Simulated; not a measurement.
# Pt2O2, PBE: a self-consistent calculation at fixed positions

Program: an electronic-structure code (development build), plane waves with its own PAW datasets. The cell matches entry 4124669 of the Crystallography Open Database, at 0.985 times its volume per atom.

## Input

Lengths are in Å, energies in eV and positions fractional. Keys for the starting density, mixing and convergence are left out.

```yaml
crystal:
  lattice:
    - [3.02440902, 0.0, 0.0]
    - [0.0, 3.02440902, 0.0]
    - [0.0, 0.0, 5.31261321]
  atoms:
    - { symbol: Pt, position: [0.5, 0.0, 0.0] }
    - { symbol: Pt, position: [0.0, 0.5, 0.5] }
    - { symbol: O, position: [0.0, 0.0, 0.25] }
    - { symbol: O, position: [0.0, 0.0, 0.75] }
kpoints:
  mp_grid: { grid: [6, 6, 4], shift: [0.0, 0.0, 0.5] }
magnetization:
  spin_polarized: false
scf:
  occupations: { method: fermi_dirac }
hamiltonian:
  pseudopotentials: { kind: paw }
  xc: pbe
basis:
  ecutwfc: 420
```

## Result

- Free energy: -26176.7251 eV per cell, -6544.1813 eV per atom (its zero depends on the PAW datasets)
- Energy extrapolated to zero smearing: -26176.7050 eV per cell
- Valence electrons: 48
- k-points at the start of the run: 20
- Spin: not polarised

Electrons near each atom are the smooth valence density's integral over a sphere (radii in Å: Pt 1.40, O 0.95). The spheres may overlap, only waves up to 11 Å⁻¹ are summed, and the values aren't ionic charges.

| Atom | Electrons |
|---|---|
| Pt 1 | 17.35 |
| Pt 2 | 17.35 |
| O 3 | 5.79 |
| O 4 | 5.79 |

Long-wave Fourier components of the smooth valence density, as its integral over the cell times exp(-iG·r), in electrons:

| h k l | d, Å | Re | Im |
|---|---|---|---|
| 0 1 0 | 3.024 | 8.43 | 0.00 |
| 1 0 0 | 3.024 | 8.43 | 0.00 |
| 0 0 2 | 2.656 | 11.3 | 0.00 |
| 0 1 1 | 2.628 | 18.9 | 0.00 |
| 0 1 -1 | 2.628 | 18.9 | 0.00 |
| 1 0 1 | 2.628 | -18.9 | 0.00 |
| 1 0 -1 | 2.628 | -18.9 | 0.00 |
| 1 1 0 | 2.139 | -7.76 | 0.00 |
| 1 -1 0 | 2.139 | -7.76 | 0.00 |
| 0 1 2 | 1.996 | -6.09 | 0.00 |
| 0 1 -2 | 1.996 | -6.09 | 0.00 |
| 1 0 2 | 1.996 | -6.09 | 0.00 |
| 1 0 -2 | 1.996 | -6.09 | 0.00 |
| 1 1 2 | 1.666 | -13.3 | 0.00 |

This state isn't known to be the ground state.
